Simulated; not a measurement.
# Sn2Zn2Na4, r2SCAN: a self-consistent calculation at fixed positions

Program: an electronic-structure code (development build), plane waves with its own PAW datasets. The cell is a known structure type with other elements put in, then strained and with its atoms displaced. It was generated, and needn't be a real material.

## Input

Lengths are in Å, energies in eV and positions fractional. Keys for the starting density, mixing and convergence are left out.

```yaml
crystal:
  lattice:
    - [4.815101, 3.890761, -0.033006]
    - [4.676003, -3.718436, -0.108145]
    - [0.084459, -0.055699, -5.985762]
  atoms:
    - { symbol: Sn, position: [0.759263, 0.23911, 0.749886] }
    - { symbol: Sn, position: [0.219539, 0.730535, 0.289396] }
    - { symbol: Zn, position: [0.500769, 0.469912, 0.005087] }
    - { symbol: Zn, position: [0.471483, 0.518829, 0.500186] }
    - { symbol: Na, position: [0.315393, 0.064066, 0.76139] }
    - { symbol: Na, position: [0.685037, 0.95492, 0.211139] }
    - { symbol: Na, position: [0.013254, 0.323614, 0.25058] }
    - { symbol: Na, position: [0.939193, 0.708905, 0.738761] }
kpoints:
  mp_grid: { grid: [3, 3, 3], shift: [0.0, 0.5, 0.5] }
magnetization:
  spin_polarized: false
scf:
  occupations: { method: fermi_dirac }
  lower_state_search: "off"
hamiltonian:
  pseudopotentials: { kind: paw }
  xc: r2scan
basis:
  ecutwfc: 500
```

## Result

- Free energy: -24683.6303 eV per cell, -3085.4538 eV per atom (its zero depends on the PAW datasets)
- Energy extrapolated to zero smearing: -24683.6252 eV per cell
- Valence electrons: 88
- k-points at the start of the run: 14
- Spin: not polarised

Electrons near each atom are the smooth valence density's integral over a sphere (radii in Å: Sn 1.40, Zn 1.40, Na 1.40). The spheres may overlap, only waves up to 11 Å⁻¹ are summed, and the values aren't ionic charges.

| Atom | Electrons |
|---|---|
| Sn 1 | 12.42 |
| Sn 2 | 12.53 |
| Zn 3 | 11.21 |
| Zn 4 | 11.51 |
| Na 5 | 8.21 |
| Na 6 | 8.22 |
| Na 7 | 8.23 |
| Na 8 | 8.25 |

Long-wave Fourier components of the smooth valence density, as its integral over the cell times exp(-iG·r), in electrons:

| h k l | d, Å | Re | Im |
|---|---|---|---|
| 1 0 0 | 6.042 | -9.31 | 0.68 |
| 0 0 1 | 5.983 | -1.05 | 0.24 |
| 0 1 0 | 5.829 | -12.4 | -1.14 |
| 1 1 0 | 4.742 | 22.8 | 6.28 |
| 1 0 1 | 4.258 | -12.6 | 3.68 |
| 0 1 1 | 4.247 | 14.5 | -2.19 |
| 1 0 -1 | 4.245 | 8.45 | 6.99 |
| 0 1 -1 | 4.107 | -8.56 | -9.24 |
| 1 -1 0 | 3.802 | -4.09 | 1.00 |
| 1 1 1 | 3.771 | -2.30 | 0.16 |
| 1 1 -1 | 3.664 | -4.74 | 1.86 |
| 1 -1 -1 | 3.238 | -22.7 | -6.22 |
| 1 -1 1 | 3.180 | 26.7 | 1.08 |
| 2 0 0 | 3.021 | 3.00 | 4.32 |

This state isn't known to be the ground state.
